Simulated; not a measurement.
# Ge3Ta4, r2SCAN: a self-consistent calculation at fixed positions

Program: an electronic-structure code (development build), plane waves with its own PAW datasets. The cell is a crystal's, with a point defect. It was generated, and needn't be a real material.

## Input

Lengths are in Å, energies in eV and positions fractional. Keys for the starting density, mixing and convergence are left out.

```yaml
crystal:
  lattice:
    - [-2.789077, 0.04924, 2.76832]
    - [2.70143, -5.651873, 2.582193]
    - [2.563859, 5.612781, 2.641581]
  atoms:
    - { symbol: Ge, position: [0.06967, 0.619579, 0.878165] }
    - { symbol: Ge, position: [0.487475, 0.113207, 0.871907] }
    - { symbol: Ge, position: [0.509001, 0.604502, 0.386076] }
    - { symbol: Ta, position: [0.980637, 0.982446, 0.984528] }
    - { symbol: Ta, position: [0.953945, 0.478733, 0.499491] }
    - { symbol: Ta, position: [0.455652, 0.973806, 0.458199] }
    - { symbol: Ta, position: [0.498702, 0.468941, 0.982295] }
kpoints:
  mp_grid: { grid: [5, 3, 3], shift: [0.5, 0.0, 0.5] }
magnetization:
  spin_polarized: false
scf:
  occupations: { method: fermi_dirac, width: 0.0898 }
  lower_state_search: "off"
hamiltonian:
  pseudopotentials: { kind: paw }
  xc: r2scan
basis:
  ecutwfc: 500
```

## Result

- Free energy: -52673.5836 eV per cell, -7524.7977 eV per atom (its zero depends on the PAW datasets)
- Energy extrapolated to zero smearing: -52673.4885 eV per cell
- Valence electrons: 94
- k-points at the start of the run: 23
- Spin: not polarised

Electrons near each atom are the smooth valence density's integral over a sphere (radii in Å: Ge 1.40, Ta 1.40). The spheres may overlap, only waves up to 11 Å⁻¹ are summed, and the values aren't ionic charges.

| Atom | Electrons |
|---|---|
| Ge 1 | 13.91 |
| Ge 2 | 13.91 |
| Ge 3 | 13.86 |
| Ta 4 | 11.19 |
| Ta 5 | 11.18 |
| Ta 6 | 10.84 |
| Ta 7 | 11.43 |

Long-wave Fourier components of the smooth valence density, as its integral over the cell times exp(-iG·r), in electrons:

| h k l | d, Å | Re | Im |
|---|---|---|---|
| 0 1 0 | 6.223 | -9.65 | 7.55 |
| 0 0 1 | 6.166 | 8.64 | 9.02 |
| 0 1 -1 | 5.631 | 2.47 | -10.6 |
| 1 0 0 | 3.929 | -12.2 | -3.90 |
| 0 1 1 | 3.708 | 11.7 | -1.55 |
| 0 2 -1 | 3.363 | -8.37 | -6.32 |
| 1 -1 0 | 3.352 | -8.46 | -7.99 |
| 0 1 -2 | 3.336 | 4.27 | 5.39 |
| 1 0 1 | 3.324 | 10.5 | 3.91 |
| 1 0 -1 | 3.302 | 3.55 | -11.0 |
| 1 1 0 | 3.292 | -3.21 | 6.04 |
| 1 -1 1 | 3.260 | 20.5 | -25.2 |
| 1 1 -1 | 3.185 | 28.0 | 35.0 |
| 0 2 0 | 3.111 | 30.3 | -21.4 |

This state isn't known to be the ground state.
